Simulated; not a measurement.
# C2AuN2S2HBr, r2SCAN: a self-consistent calculation at fixed positions

Program: an electronic-structure code (development build), plane waves with its own PAW datasets. The cell is a stack of two films. It was generated, and needn't be a real material.

## Input

Lengths are in Å, energies in eV and positions fractional. Keys for the starting density, mixing and convergence are left out.

```yaml
crystal:
  lattice:
    - [3.836699, 0.05572, -0.015248]
    - [-1.83451, 6.117062, -0.144567]
    - [-0.029671, -0.196829, 7.964846]
  atoms:
    - { symbol: C, position: [0.579168, 0.595528, 0.194358] }
    - { symbol: C, position: [0.056633, 0.59833, 0.482097] }
    - { symbol: Au, position: [0.33311, 0.11285, 0.357913] }
    - { symbol: "N", position: [0.705363, 0.796409, 0.234293] }
    - { symbol: "N", position: [0.962123, 0.427877, 0.449945] }
    - { symbol: S, position: [0.44675, 0.338095, 0.125067] }
    - { symbol: S, position: [0.180029, 0.895066, 0.575544] }
    - { symbol: H, position: [0.118808, 0.684362, 0.929474] }
    - { symbol: Br, position: [0.752942, 0.952447, 0.784373] }
kpoints:
  mp_grid: { grid: [5, 3, 3], shift: [0.5, 0.5, 0.0] }
magnetization:
  spin_polarized: false
scf:
  occupations: { method: methfessel_paxton, width: 0.1051 }
  lower_state_search: "off"
hamiltonian:
  pseudopotentials: { kind: paw }
  xc: r2scan
basis:
  ecutwfc: 500
```

## Result

- Free energy: -19047.3432 eV per cell, -2116.3715 eV per atom (its zero depends on the PAW datasets)
- Energy extrapolated to zero smearing: -19047.3420 eV per cell
- Valence electrons: 57
- k-points at the start of the run: 23
- Spin: not polarised

Electrons near each atom are the smooth valence density's integral over a sphere (radii in Å: C 1.06, Au 1.40, N 1.02, S 1.32, H 0.66, Br 1.40). The spheres may overlap, only waves up to 11 Å⁻¹ are summed, and the values aren't ionic charges.

| Atom | Electrons |
|---|---|
| C 1 | 4.49 |
| C 2 | 4.96 |
| Au 3 | 17.85 |
| N 4 | 5.02 |
| N 5 | 5.52 |
| S 6 | 5.66 |
| S 7 | 5.37 |
| H 8 | 0.42 |
| Br 9 | 5.93 |

Long-wave Fourier components of the smooth valence density, as its integral over the cell times exp(-iG·r), in electrons:

| h k l | d, Å | Re | Im |
|---|---|---|---|
| 0 0 1 | 7.957 | -16.1 | -18.7 |
| 0 1 0 | 6.138 | 10.5 | -3.38 |
| 0 1 -1 | 4.980 | 2.21 | 2.46 |
| 0 1 1 | 4.748 | -13.6 | 4.45 |
| 0 0 2 | 3.979 | -4.34 | 10.1 |
| 1 0 0 | 3.690 | -5.06 | -7.53 |
| 1 -1 0 | 3.632 | 4.39 | -12.6 |
| 0 1 -2 | 3.416 | -16.5 | -11.5 |
| 1 0 -1 | 3.375 | 1.28 | 0.31 |
| 1 0 1 | 3.321 | -11.5 | 18.9 |
| 1 -1 1 | 3.315 | -3.03 | 2.69 |
| 1 -1 -1 | 3.294 | 17.5 | 16.4 |
| 0 1 2 | 3.266 | 0.51 | 6.70 |
| 0 2 0 | 3.069 | 4.03 | -5.09 |

This state isn't known to be the ground state.
